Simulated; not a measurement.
# Si4Ta4Ir4, r2SCAN with spin-orbit coupling: a self-consistent calculation at fixed positions

Program: an electronic-structure code (development build), plane waves with its own PAW datasets. The cell is strained, with displaced atoms. It was generated, and needn't be a real material.

## Input

Lengths are in Å, energies in eV and positions fractional. Keys for the starting density, mixing and convergence are left out.

```yaml
crystal:
  lattice:
    - [6.338473, 0.063502, -0.038954]
    - [0.037686, 3.742935, 0.043019]
    - [-0.044367, 0.082561, 7.050045]
  atoms:
    - { symbol: Si, position: [0.733229, 0.249809, 0.371668] }
    - { symbol: Si, position: [0.767947, 0.753863, 0.872009] }
    - { symbol: Si, position: [0.231526, 0.259296, 0.121876] }
    - { symbol: Si, position: [0.26132, 0.761238, 0.620304] }
    - { symbol: Ta, position: [0.996403, 0.256599, 0.666685] }
    - { symbol: Ta, position: [0.522618, 0.747721, 0.168747] }
    - { symbol: Ta, position: [0.480645, 0.254541, 0.83704] }
    - { symbol: Ta, position: [0.020021, 0.754586, 0.337297] }
    - { symbol: Ir, position: [0.360668, 0.260667, 0.440904] }
    - { symbol: Ir, position: [0.134476, 0.733176, 0.929446] }
    - { symbol: Ir, position: [0.847055, 0.242315, 0.059334] }
    - { symbol: Ir, position: [0.64304, 0.744105, 0.572289] }
kpoints:
  mp_grid: { grid: [3, 5, 3], shift: [0.5, 0.5, 0.5] }
magnetization:
  noncollinear: true
  spin_orbit: true
scf:
  occupations: { method: fermi_dirac }
hamiltonian:
  pseudopotentials: { kind: paw_fr }
  xc: r2scan
basis:
  ecutwfc: 500
```

## Result

- Free energy: -89942.2386 eV per cell, -7495.1866 eV per atom (its zero depends on the PAW datasets)
- Energy extrapolated to zero smearing: -89942.1923 eV per cell
- Valence electrons: 136
- k-points at the start of the run: 23
- Spin: spinor wavefunctions, with every site's spin moment under 0.01 μB

Electrons near each atom are the smooth valence density's integral over a sphere (radii in Å: Si 1.40, Ta 1.40, Ir 1.40). The spheres may overlap, only waves up to 11 Å⁻¹ are summed, and the values aren't ionic charges.

| Atom | Electrons |
|---|---|
| Si 1 | 4.45 |
| Si 2 | 4.72 |
| Si 3 | 4.41 |
| Si 4 | 4.66 |
| Ta 5 | 11.40 |
| Ta 6 | 11.33 |
| Ta 7 | 11.36 |
| Ta 8 | 11.35 |
| Ir 9 | 16.60 |
| Ir 10 | 16.62 |
| Ir 11 | 16.61 |
| Ir 12 | 16.58 |

Long-wave Fourier components of the smooth valence density, as the integral over the cell of the density times exp(-iG·r), in electrons:

| h k l | d, Å | Re | Im |
|---|---|---|---|
| 0 0 1 | 7.048 | -0.10 | 2.08 |
| 1 0 0 | 6.337 | -0.14 | 0.39 |
| 1 0 -1 | 4.743 | 11.2 | 1.10 |
| 1 0 1 | 4.683 | 13.1 | 2.87 |
| 0 1 0 | 3.742 | -2.33 | 0.00 |
| 0 0 2 | 3.524 | 16.3 | 0.28 |
| 0 1 1 | 3.337 | 4.06 | -1.48 |
| 0 1 -1 | 3.273 | -3.48 | 0.51 |
| 1 1 0 | 3.251 | -0.22 | 2.69 |
| 1 -1 0 | 3.194 | 1.11 | 0.36 |
| 2 0 0 | 3.169 | 13.1 | -2.32 |
| 1 0 -2 | 3.097 | -21.0 | -1.29 |
| 1 0 2 | 3.063 | 20.9 | 2.12 |
| 1 1 1 | 2.968 | 23.2 | -0.40 |

This state isn't known to be the ground state.
